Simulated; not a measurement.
# BGa2Ni6, PBE: a self-consistent calculation at fixed positions

Program: an electronic-structure code (development build), plane waves with its own PAW datasets. The cell is a known structure type with other elements put in, then strained and with its atoms displaced. It was generated, and needn't be a real material.

## Input

Lengths are in Å, energies in eV and positions fractional. Keys for the starting density, mixing and convergence are left out.

```yaml
crystal:
  lattice:
    - [6.287177, -0.040467, -0.083881]
    - [-3.178634, 5.380036, 0.035656]
    - [-0.039776, -0.003441, 2.918153]
  atoms:
    - { symbol: B, position: [0.005508, 0.983462, 0.482479] }
    - { symbol: Ga, position: [0.334058, 0.611358, 0.969291] }
    - { symbol: Ga, position: [0.692599, 0.325257, 0.99037] }
    - { symbol: Ni, position: [0.617533, 0.996503, 0.491745] }
    - { symbol: Ni, position: [0.422, 0.416141, 0.48766] }
    - { symbol: Ni, position: [0.013964, 0.641525, 0.493343] }
    - { symbol: Ni, position: [0.233447, 0.031336, 0.044884] }
    - { symbol: Ni, position: [0.728083, 0.752208, 0.010009] }
    - { symbol: Ni, position: [0.948867, 0.238707, 0.008982] }
kpoints:
  mp_grid: { grid: [4, 4, 6], shift: [0.0, 0.0, 0.5] }
magnetization:
  spin_polarized: false
scf:
  occupations: { method: fermi_dirac }
  lower_state_search: "off"
hamiltonian:
  pseudopotentials: { kind: paw }
  xc: pbe
basis:
  ecutwfc: 420
```

## Result

- Free energy: -42759.9716 eV per cell, -4751.1080 eV per atom (its zero depends on the PAW datasets)
- Energy extrapolated to zero smearing: -42759.8652 eV per cell
- Valence electrons: 137
- k-points at the start of the run: 48
- Spin: not polarised

Electrons near each atom are the smooth valence density's integral over a sphere (radii in Å: B 1.15, Ga 1.40, Ni 1.38). The spheres may overlap, only waves up to 11 Å⁻¹ are summed, and the values aren't ionic charges.

| Atom | Electrons |
|---|---|
| B 1 | 3.05 |
| Ga 2 | 12.91 |
| Ga 3 | 13.07 |
| Ni 4 | 17.94 |
| Ni 5 | 18.19 |
| Ni 6 | 17.83 |
| Ni 7 | 18.07 |
| Ni 8 | 18.18 |
| Ni 9 | 18.30 |

Long-wave Fourier components of the smooth valence density, as its integral over the cell times exp(-iG·r), in electrons:

| h k l | d, Å | Re | Im |
|---|---|---|---|
| 1 -1 0 | 5.453 | 2.81 | 4.11 |
| 1 0 0 | 5.391 | -2.67 | 7.73 |
| 0 1 0 | 5.359 | -2.25 | -0.89 |
| 2 -1 0 | 3.143 | -27.6 | -16.6 |
| 1 -2 0 | 3.124 | -10.6 | -6.23 |
| 1 1 0 | 3.089 | -1.26 | 6.21 |
| 0 0 1 | 2.917 | 15.9 | -5.56 |
| 2 -2 0 | 2.726 | -4.28 | -5.33 |
| 2 0 0 | 2.696 | -3.12 | -1.13 |
| 0 2 0 | 2.680 | 0.40 | -8.49 |
| 1 -1 -1 | 2.596 | 13.9 | 8.00 |
| 1 0 -1 | 2.592 | 12.9 | 4.98 |
| 0 1 -1 | 2.565 | 9.26 | -3.75 |
| 0 1 1 | 2.559 | 6.79 | -12.8 |

This state isn't known to be the ground state.
